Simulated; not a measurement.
# Ba2F4, a composed functional: a self-consistent calculation at fixed positions

Program: an electronic-structure code (development build), plane waves with its own PAW datasets. The cell is strained, with displaced atoms. It was generated, and needn't be a real material.

## Input

Lengths are in Å, energies in eV and positions fractional. Keys for the starting density, mixing and convergence are left out.

```yaml
crystal:
  lattice:
    - [-3.163296, 6.396413, 3.150013]
    - [3.16239, 0.011905, 3.125298]
    - [3.162017, 3.191429, 0.012278]
  atoms:
    - { symbol: Ba, position: [0.010378, 0.993879, 0.984707] }
    - { symbol: Ba, position: [0.49948, 0.4937, 0.990365] }
    - { symbol: F, position: [0.15772, 0.358711, 0.208204] }
    - { symbol: F, position: [0.622806, 0.870868, 0.27252] }
    - { symbol: F, position: [0.377619, 0.153054, 0.70483] }
    - { symbol: F, position: [0.898986, 0.63142, 0.748525] }
kpoints:
  mp_grid: { grid: [2, 3, 3], shift: [0, 0, 0] }
magnetization:
  spin_polarized: false
scf:
  occupations: { method: fermi_dirac }
hamiltonian:
  pseudopotentials: { kind: paw }
  xc:
    exchange: pbe
    correlation: pbe
    exx: { coeff: 0.258, omega: 0.207 }
basis:
  ecutwfc: 420
```

## Result

The hybrid ran on the mesh above. Its free energy and density were then corrected to a 3×5×5 mesh, by adding the change that a PBE run showed between the two meshes.

- Free energy: -15153.9782 eV per cell, -2525.6630 eV per atom (its zero depends on the PAW datasets)
- Valence electrons: 48
- k-points at the start of the run: 10
- Spin: not polarised

Electrons near each atom are the smooth valence density's integral over a sphere (radii in Å: Ba 1.40, F 0.96). The spheres may overlap, only waves up to 11 Å⁻¹ are summed, and the values aren't ionic charges.

| Atom | Electrons |
|---|---|
| Ba 1 | 7.32 |
| Ba 2 | 7.34 |
| F 3 | 6.74 |
| F 4 | 6.73 |
| F 5 | 6.74 |
| F 6 | 6.73 |

Long-wave Fourier components of the smooth valence density, as its integral over the cell times exp(-iG·r), in electrons:

| h k l | d, Å | Re | Im |
|---|---|---|---|
| 1 0 0 | 7.316 | -0.62 | -2.22 |
| 1 0 1 | 3.830 | 2.49 | 0.91 |
| 0 1 1 | 3.816 | -2.50 | -1.60 |
| 0 1 0 | 3.772 | -0.31 | -0.83 |
| 2 0 0 | 3.658 | 9.15 | -0.37 |
| 1 1 1 | 3.657 | 8.52 | 0.81 |
| 1 -1 0 | 3.639 | 11.6 | -0.83 |
| 0 0 1 | 3.639 | 8.32 | 0.76 |
| 2 0 1 | 3.192 | -14.9 | 1.87 |
| 1 -1 -1 | 3.162 | -14.5 | 2.65 |
| 1 1 0 | 3.125 | -15.2 | 2.61 |
| 2 -1 0 | 2.910 | -0.29 | -4.32 |
| 2 1 1 | 2.909 | -1.90 | -1.49 |
| 1 0 -1 | 2.884 | 2.58 | -2.61 |

This state isn't known to be the ground state.
